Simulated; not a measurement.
# Be2Sb2S4Br2, PBE: a self-consistent calculation at fixed positions

Program: an electronic-structure code (development build), plane waves with its own PAW datasets. The cell is a known structure type with other elements put in, then strained and with its atoms displaced. It was generated, and needn't be a real material.

## Input

Lengths are in Å, energies in eV and positions fractional. Keys for the starting density, mixing and convergence are left out.

```yaml
crystal:
  lattice:
    - [0.012713, 3.854708, -0.011716]
    - [6.394898, -1.906442, 0.068933]
    - [0.073617, 0.02971, -9.707347]
  atoms:
    - { symbol: Be, position: [0.957789, 0.960554, 0.502802] }
    - { symbol: Sb, position: [0.333266, 0.599864, 0.813991] }
    - { symbol: Sb, position: [0.658751, 0.374205, 0.177563] }
    - { symbol: S, position: [0.871628, 0.84417, 0.72431] }
    - { symbol: S, position: [0.084346, 0.230149, 0.257045] }
    - { symbol: Br, position: [0.405836, 0.71809, 0.433561] }
    - { symbol: Br, position: [0.744019, 0.302219, 0.574209] }
    - { symbol: S, position: [0.318554, 0.703757, 0.068301] }
    - { symbol: S, position: [0.572893, 0.245558, 0.939241] }
    - { symbol: Be, position: [0.977644, 0.963832, 0.991657] }
kpoints:
  mp_grid: { grid: [5, 3, 2], shift: [0.5, 0.0, 0.0] }
magnetization:
  spin_polarized: false
scf:
  occupations: { method: fermi_dirac }
  lower_state_search: "off"
hamiltonian:
  pseudopotentials: { kind: paw }
  xc: pbe
basis:
  ecutwfc: 420
```

## Result

- Free energy: -22329.6979 eV per cell, -2232.9698 eV per atom (its zero depends on the PAW datasets)
- Energy extrapolated to zero smearing: -22329.6968 eV per cell
- Valence electrons: 72
- k-points at the start of the run: 16
- Spin: not polarised

Electrons near each atom are the smooth valence density's integral over a sphere (radii in Å: Be 1.31, Sb 1.40, S 1.32, Br 1.40). The spheres may overlap, only waves up to 11 Å⁻¹ are summed, and the values aren't ionic charges.

| Atom | Electrons |
|---|---|
| Be 1 | 1.26 |
| Sb 2 | 12.90 |
| Sb 3 | 13.30 |
| S 4 | 5.31 |
| S 5 | 5.58 |
| Br 6 | 6.02 |
| Br 7 | 6.00 |
| S 8 | 5.19 |
| S 9 | 5.23 |
| Be 10 | 1.09 |

Long-wave Fourier components of the smooth valence density, as its integral over the cell times exp(-iG·r), in electrons:

| h k l | d, Å | Re | Im |
|---|---|---|---|
| 0 0 1 | 9.707 | 9.01 | 0.40 |
| 0 1 0 | 6.401 | -17.8 | -1.89 |
| 0 1 -1 | 5.350 | 8.09 | -2.93 |
| 0 1 1 | 5.338 | -21.3 | -0.95 |
| 0 0 2 | 4.854 | -9.36 | -2.46 |
| 0 1 -2 | 3.872 | 17.4 | 0.86 |
| 0 1 2 | 3.863 | -2.54 | 1.96 |
| 1 0 0 | 3.698 | -11.9 | 0.95 |
| 1 -1 0 | 3.684 | -5.80 | 3.78 |
| 1 0 1 | 3.462 | 1.33 | -2.51 |
| 1 -1 1 | 3.452 | -11.7 | -1.59 |
| 1 0 -1 | 3.450 | -12.7 | -3.28 |
| 1 -1 -1 | 3.437 | 9.28 | -4.72 |
| 0 0 3 | 3.236 | -15.6 | -0.92 |

This state isn't known to be the ground state.
